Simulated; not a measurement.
# C2LaRb, a composed functional: a self-consistent calculation at fixed positions

Program: an electronic-structure code (development build), plane waves with its own PAW datasets. The cell is a known structure type with other elements put in, at an estimated volume. It was generated, and needn't be a real material.

## Input

Lengths are in Å, energies in eV and positions fractional. Keys for the starting density, mixing and convergence are left out.

```yaml
crystal:
  lattice:
    - [3.904108, 0.0, 0.0]
    - [-1.952054, 3.381058, 0.0]
    - [0.0, -2.254036, 6.963071]
  atoms:
    - { symbol: C, position: [0.2351, 0.4702, 0.7053] }
    - { symbol: C, position: [0.7649, 0.5298, 0.2947] }
    - { symbol: La, position: [0.5, 0.0, 0.5] }
    - { symbol: Rb, position: [0.0, 0.0, 0.0] }
kpoints:
  mp_grid: { grid: [5, 6, 3], shift: [0.5, 0.0, 0.0] }
magnetization:
  spin_polarized: false
scf:
  occupations: { method: fermi_dirac }
  lower_state_search: "off"
hamiltonian:
  pseudopotentials: { kind: paw }
  xc: { exchange: { slater: 0.46, b88: 0.54 }, correlation: pbe }
basis:
  ecutwfc: 420
```

## Result

- Free energy: -9848.3209 eV per cell, -2462.0802 eV per atom (its zero depends on the PAW datasets)
- Energy extrapolated to zero smearing: -9848.2389 eV per cell
- Valence electrons: 28
- k-points at the start of the run: 46
- Spin: not polarised

Electrons near each atom are the smooth valence density's integral over a sphere (radii in Å: C 1.06, La 1.40, Rb 1.40). The spheres may overlap, only waves up to 11 Å⁻¹ are summed, and the values aren't ionic charges.

| Atom | Electrons |
|---|---|
| C 1 | 3.27 |
| C 2 | 3.27 |
| La 3 | 8.28 |
| Rb 4 | 7.50 |

Long-wave Fourier components of the smooth valence density, as its integral over the cell times exp(-iG·r), in electrons:

| h k l | d, Å | Re | Im |
|---|---|---|---|
| 0 0 1 | 6.963 | -3.39 | 0.00 |
| 0 0 2 | 3.482 | 5.41 | 0.00 |
| 1 0 0 | 3.338 | 0.54 | 0.00 |
| 1 -1 0 | 3.338 | 0.54 | 0.00 |
| 0 1 -1 | 3.338 | 0.54 | 0.00 |
| 0 1 0 | 3.217 | 4.14 | 0.00 |
| 1 0 -1 | 3.217 | 4.13 | 0.00 |
| 1 -1 1 | 3.217 | 4.13 | 0.00 |
| 0 1 -2 | 2.838 | 11.5 | 0.00 |
| 1 0 1 | 2.838 | 11.5 | 0.00 |
| 1 -1 -1 | 2.838 | 11.5 | 0.00 |
| 0 1 1 | 2.628 | 2.02 | 0.00 |
| 1 0 -2 | 2.628 | 2.02 | 0.00 |
| 1 -1 2 | 2.628 | 2.02 | 0.00 |

This state isn't known to be the ground state.
